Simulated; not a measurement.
# ScCu2GaTi2Se2, r2SCAN +U: a self-consistent calculation at fixed positions

Program: an electronic-structure code (development build), plane waves with its own PAW datasets. The cell is a stack of two films. It was generated, and needn't be a real material.

## Input

Lengths are in Å, energies in eV and positions fractional. Keys for the starting density, mixing and convergence are left out.

```yaml
crystal:
  lattice:
    - [3.981624, 0.034217, -0.021388]
    - [2.020443, 3.439262, 0.00346]
    - [-0.052026, 0.039756, 9.544784]
  atoms:
    - { symbol: Sc, position: [0.430798, 0.862395, 0.149445] }
    - { symbol: Cu, position: [0.094856, 0.519869, 0.04964], spin: 1.0 }
    - { symbol: Cu, position: [0.728495, 0.211054, 0.284334], spin: -1.0 }
    - { symbol: Ga, position: [0.127425, 0.552409, 0.406149] }
    - { symbol: Ti, position: [0.462684, 0.786707, 0.796247], spin: -1.0 }
    - { symbol: Ti, position: [0.462475, 0.827196, 0.529975], spin: 1.0 }
    - { symbol: Se, position: [0.777847, 0.157028, 0.930458] }
    - { symbol: Se, position: [0.127541, 0.499826, 0.668839] }
kpoints:
  mp_grid: { grid: [5, 5, 2], shift: [0.0, 0.5, 0.5] }
magnetization:
  spin_polarized: true
scf:
  occupations: { method: fermi_dirac }
hamiltonian:
  pseudopotentials: { kind: paw }
  xc: r2scan
  hubbard:
    sites:
      - { species: Cu, l: d, u: 3.42, j: 0.74 }
      - { species: Ti, l: d, u: 1.92, j: 0.93 }
    projectors: all-electron-ortho-atomic
basis:
  ecutwfc: 500
```

## Result

- Free energy: -35158.0575 eV per cell, -4394.7572 eV per atom (its zero depends on the PAW datasets)
- Energy extrapolated to zero smearing: -35157.9945 eV per cell
- Valence electrons: 118
- k-points at the start of the run: 25
- Spin: collinear
- Total spin moment of the cell: about -0.2 μB

Electrons near each atom are the smooth valence density's integral over a sphere (radii in Å: Sc 1.40, Cu 1.40, Ga 1.40, Ti 1.40, Se 1.40). The spheres may overlap, only waves up to 11 Å⁻¹ are summed, and the values aren't ionic charges. The spin moments are the program's own, from other spheres that don't overlap.

| Atom | Electrons | Spin moment, μB |
|---|---|---|
| Sc 1 | 9.75 | -0.01 |
| Cu 2 | 18.83 | -0.01 |
| Cu 3 | 18.68 | 0.01 |
| Ga 4 | 12.36 | -0.01 |
| Ti 5 | 11.16 | -1.16 |
| Ti 6 | 11.10 | 0.98 |
| Se 7 | 15.32 | -0.01 |
| Se 8 | 15.43 | 0.02 |

Long-wave Fourier components of the smooth valence density, as its integral over the cell times exp(-iG·r), in electrons:

| h k l | d, Å | Re | Im |
|---|---|---|---|
| 0 0 1 | 9.544 | 7.81 | -6.19 |
| 0 0 2 | 4.772 | 2.34 | -0.15 |
| 1 1 0 | 3.467 | -2.66 | 15.3 |
| 0 1 0 | 3.422 | -16.0 | 0.62 |
| 1 0 0 | 3.416 | 5.65 | -3.92 |
| 1 1 -1 | 3.264 | -4.15 | 12.0 |
| 1 1 1 | 3.253 | 11.7 | -6.65 |
| 1 0 -1 | 3.230 | -3.91 | 9.73 |
| 0 1 1 | 3.230 | -9.27 | -10.3 |
| 0 1 -1 | 3.212 | 15.6 | -5.52 |
| 1 0 1 | 3.202 | 16.8 | 6.58 |
| 0 0 3 | 3.181 | 15.3 | -1.98 |
| 1 1 -2 | 2.812 | -8.22 | -18.2 |
| 1 1 2 | 2.798 | -18.1 | 29.8 |

This state isn't known to be the ground state.
